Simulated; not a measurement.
# Tl2Al2F8, PBE: a self-consistent calculation at fixed positions

Program: an electronic-structure code (development build), plane waves with its own PAW datasets. The cell is a slab in vacuum. It was generated, and needn't be a real material.

## Input

Lengths are in Å, energies in eV and positions fractional. Keys for the starting density, mixing and convergence are left out.

```yaml
crystal:
  lattice:
    - [5.152543, 0.0, 0.0]
    - [-0.046026, 5.161579, 0.0]
    - [0.0, 0.0, 18.959595]
  atoms:
    - { symbol: Tl, position: [0.955399, 0.545799, 0.105549] }
    - { symbol: Tl, position: [0.353387, 0.064252, 0.125929] }
    - { symbol: Al, position: [0.422873, 0.555028, 0.288258] }
    - { symbol: Al, position: [0.899259, 0.051603, 0.29204] }
    - { symbol: F, position: [0.611277, 0.811339, 0.298949] }
    - { symbol: F, position: [0.694256, 0.289345, 0.299818] }
    - { symbol: F, position: [0.219629, 0.222717, 0.279731] }
    - { symbol: F, position: [0.157795, 0.768913, 0.295956] }
    - { symbol: F, position: [0.422197, 0.552761, 0.208702] }
    - { symbol: F, position: [0.479177, 0.587253, 0.035152] }
    - { symbol: F, position: [0.992166, 0.067123, 0.060425] }
    - { symbol: F, position: [0.918708, 0.007552, 0.208178] }
kpoints:
  mp_grid: { grid: [4, 4, 1], shift: [0.0, 0.5, 0.0] }
magnetization:
  spin_polarized: false
scf:
  occupations: { method: fermi_dirac }
  lower_state_search: "off"
hamiltonian:
  pseudopotentials: { kind: paw }
  xc: pbe
basis:
  ecutwfc: 420
```

## Result

- Free energy: -30435.8810 eV per cell, -2536.3234 eV per atom (its zero depends on the PAW datasets)
- Energy extrapolated to zero smearing: -30435.8206 eV per cell
- Valence electrons: 88
- k-points at the start of the run: 8
- Spin: not polarised

Electrons near each atom are the smooth valence density's integral over a sphere (radii in Å: Tl 1.40, Al 1.40, F 0.96). The spheres may overlap, only waves up to 11 Å⁻¹ are summed, and the values aren't ionic charges.

| Atom | Electrons |
|---|---|
| Tl 1 | 11.09 |
| Tl 2 | 11.17 |
| Al 3 | 5.60 |
| Al 4 | 4.81 |
| F 5 | 6.83 |
| F 6 | 6.82 |
| F 7 | 6.74 |
| F 8 | 6.78 |
| F 9 | 6.86 |
| F 10 | 6.54 |
| F 11 | 6.64 |
| F 12 | 6.82 |

Long-wave Fourier components of the smooth valence density, as its integral over the cell times exp(-iG·r), in electrons:

| h k l | d, Å | Re | Im |
|---|---|---|---|
| 0 0 1 | 18.960 | 27.2 | -66.6 |
| 0 0 2 | 9.480 | -25.3 | -21.8 |
| 0 0 3 | 6.320 | 8.04 | 2.54 |
| 0 1 0 | 5.162 | 3.16 | 1.29 |
| 1 0 0 | 5.152 | 0.95 | -7.07 |
| 0 1 1 | 4.980 | -1.42 | -4.39 |
| 0 1 -1 | 4.980 | -1.72 | 4.89 |
| 1 0 1 | 4.972 | -1.58 | -4.48 |
| 1 0 -1 | 4.972 | 9.35 | -4.13 |
| 0 0 4 | 4.740 | 5.59 | -28.8 |
| 0 1 2 | 4.533 | -7.19 | 0.49 |
| 0 1 -2 | 4.533 | -4.02 | 1.43 |
| 1 0 2 | 4.527 | -2.77 | -4.35 |
| 1 0 -2 | 4.527 | 8.73 | 8.62 |

This state isn't known to be the ground state.
